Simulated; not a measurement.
# Gd2Mo2C3, PBE: a self-consistent calculation at fixed positions

Program: an electronic-structure code (development build), plane waves with its own PAW datasets. The cell is disordered. It was generated, and needn't be a real material.

## Input

Lengths are in Å, energies in eV and positions fractional. Keys for the starting density, mixing and convergence are left out.

```yaml
crystal:
  lattice:
    - [4.517809, 0.697282, 0.591586]
    - [0.575198, 4.497717, -0.735564]
    - [0.346861, 0.483689, 5.77998]
  atoms:
    - { symbol: Gd, position: [0.683396, 0.675843, 0.886919] }
    - { symbol: Gd, position: [0.702664, 0.05069, 0.344587] }
    - { symbol: Mo, position: [0.327355, 0.262876, 0.798398] }
    - { symbol: Mo, position: [0.089373, 0.475522, 0.426645] }
    - { symbol: C, position: [0.900667, 0.113096, 0.878947] }
    - { symbol: C, position: [0.299741, 0.712841, 0.653278] }
    - { symbol: C, position: [0.976559, 0.337754, 0.106358] }
kpoints:
  mp_grid: { grid: [4, 4, 3], shift: [0.0, 0.0, 0.0] }
magnetization:
  spin_polarized: false
scf:
  occupations: { method: fermi_dirac }
  lower_state_search: "off"
hamiltonian:
  pseudopotentials: { kind: paw }
  xc: pbe
basis:
  ecutwfc: 420
```

## Result

- Free energy: -29309.2357 eV per cell, -4187.0337 eV per atom (its zero depends on the PAW datasets)
- Energy extrapolated to zero smearing: -29308.5459 eV per cell
- Valence electrons: 76
- k-points at the start of the run: 26
- Spin: not polarised

Electrons near each atom are the smooth valence density's integral over a sphere (radii in Å: Gd 1.40, Mo 1.40, C 1.06). The spheres may overlap, only waves up to 11 Å⁻¹ are summed, and the values aren't ionic charges.

| Atom | Electrons |
|---|---|
| Gd 1 | 16.20 |
| Gd 2 | 16.06 |
| Mo 3 | 12.84 |
| Mo 4 | 12.76 |
| C 5 | 3.59 |
| C 6 | 3.51 |
| C 7 | 3.85 |

Long-wave Fourier components of the smooth valence density, as its integral over the cell times exp(-iG·r), in electrons:

| h k l | d, Å | Re | Im |
|---|---|---|---|
| 0 0 1 | 5.649 | -0.79 | 6.41 |
| 0 1 0 | 4.412 | -4.43 | -5.71 |
| 1 0 0 | 4.349 | -0.84 | 9.95 |
| 1 0 1 | 3.893 | 3.72 | -1.85 |
| 0 1 -1 | 3.712 | 2.75 | 12.3 |
| 1 1 0 | 3.626 | -19.1 | 8.31 |
| 0 1 1 | 3.281 | -6.49 | -3.54 |
| 1 1 1 | 3.173 | 9.74 | -19.7 |
| 1 0 -1 | 3.124 | -13.1 | 13.8 |
| 1 1 -1 | 2.943 | -11.3 | -11.4 |
| 0 0 2 | 2.824 | -3.96 | 27.0 |
| 1 -1 0 | 2.748 | 2.66 | 14.0 |
| 1 -1 1 | 2.718 | 27.2 | 11.5 |
| 1 0 2 | 2.656 | -6.12 | -2.11 |

This state isn't known to be the ground state.
